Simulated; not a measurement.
# FeI2, PBE: a self-consistent calculation at fixed positions

Program: an electronic-structure code (development build), plane waves with its own PAW datasets. The cell is a known structure type with other elements put in, at an estimated volume. It was generated, and needn't be a real material.

## Input

Lengths are in Å, energies in eV and positions fractional. Keys for the starting density, mixing and convergence are left out.

```yaml
crystal:
  lattice:
    - [4.122937, 0.0, 0.0]
    - [-2.061468, 3.570571, 0.0]
    - [0.0, 0.0, 6.801972]
  atoms:
    - { symbol: Fe, position: [0.0, 0.0, 0.0] }
    - { symbol: I, position: [0.33333, 0.66667, 0.25] }
    - { symbol: I, position: [0.66667, 0.33333, 0.75] }
kpoints:
  mp_grid: { grid: [5, 5, 3], shift: [0.0, 0.0, 0.0] }
magnetization:
  spin_polarized: false
scf:
  occupations: { method: fermi_dirac }
  lower_state_search: "off"
hamiltonian:
  pseudopotentials: { kind: paw }
  xc: pbe
basis:
  ecutwfc: 420
```

## Result

- Free energy: -19505.0953 eV per cell, -6501.6984 eV per atom (its zero depends on the PAW datasets)
- Energy extrapolated to zero smearing: -19505.0151 eV per cell
- Valence electrons: 50
- k-points at the start of the run: 12
- Spin: not polarised

Electrons near each atom are the smooth valence density's integral over a sphere (radii in Å: Fe 1.40, I 1.40). The spheres may overlap, only waves up to 11 Å⁻¹ are summed, and the values aren't ionic charges.

| Atom | Electrons |
|---|---|
| Fe 1 | 15.03 |
| I 2 | 15.01 |
| I 3 | 15.01 |

Long-wave Fourier components of the smooth valence density, as its integral over the cell times exp(-iG·r), in electrons:

| h k l | d, Å | Re | Im |
|---|---|---|---|
| 0 0 1 | 6.802 | 14.8 | 0.00 |
| 0 1 0 | 3.571 | 0.90 | 0.00 |
| 1 0 0 | 3.571 | 0.90 | 0.00 |
| 1 -1 0 | 3.571 | 0.90 | 0.00 |
| 0 0 2 | 3.401 | -10.1 | 0.00 |
| 0 1 1 | 3.162 | 29.9 | 0.00 |
| 0 1 -1 | 3.162 | -6.55 | 0.00 |
| 1 0 1 | 3.162 | -6.55 | 0.00 |
| 1 0 -1 | 3.162 | 29.9 | 0.00 |
| 1 -1 1 | 3.162 | 29.9 | 0.00 |
| 1 -1 -1 | 3.162 | -6.55 | 0.00 |
| 0 1 2 | 2.463 | 18.3 | 0.00 |
| 0 1 -2 | 2.463 | 18.3 | 0.00 |
| 1 0 2 | 2.463 | 18.3 | 0.00 |

This state isn't known to be the ground state.
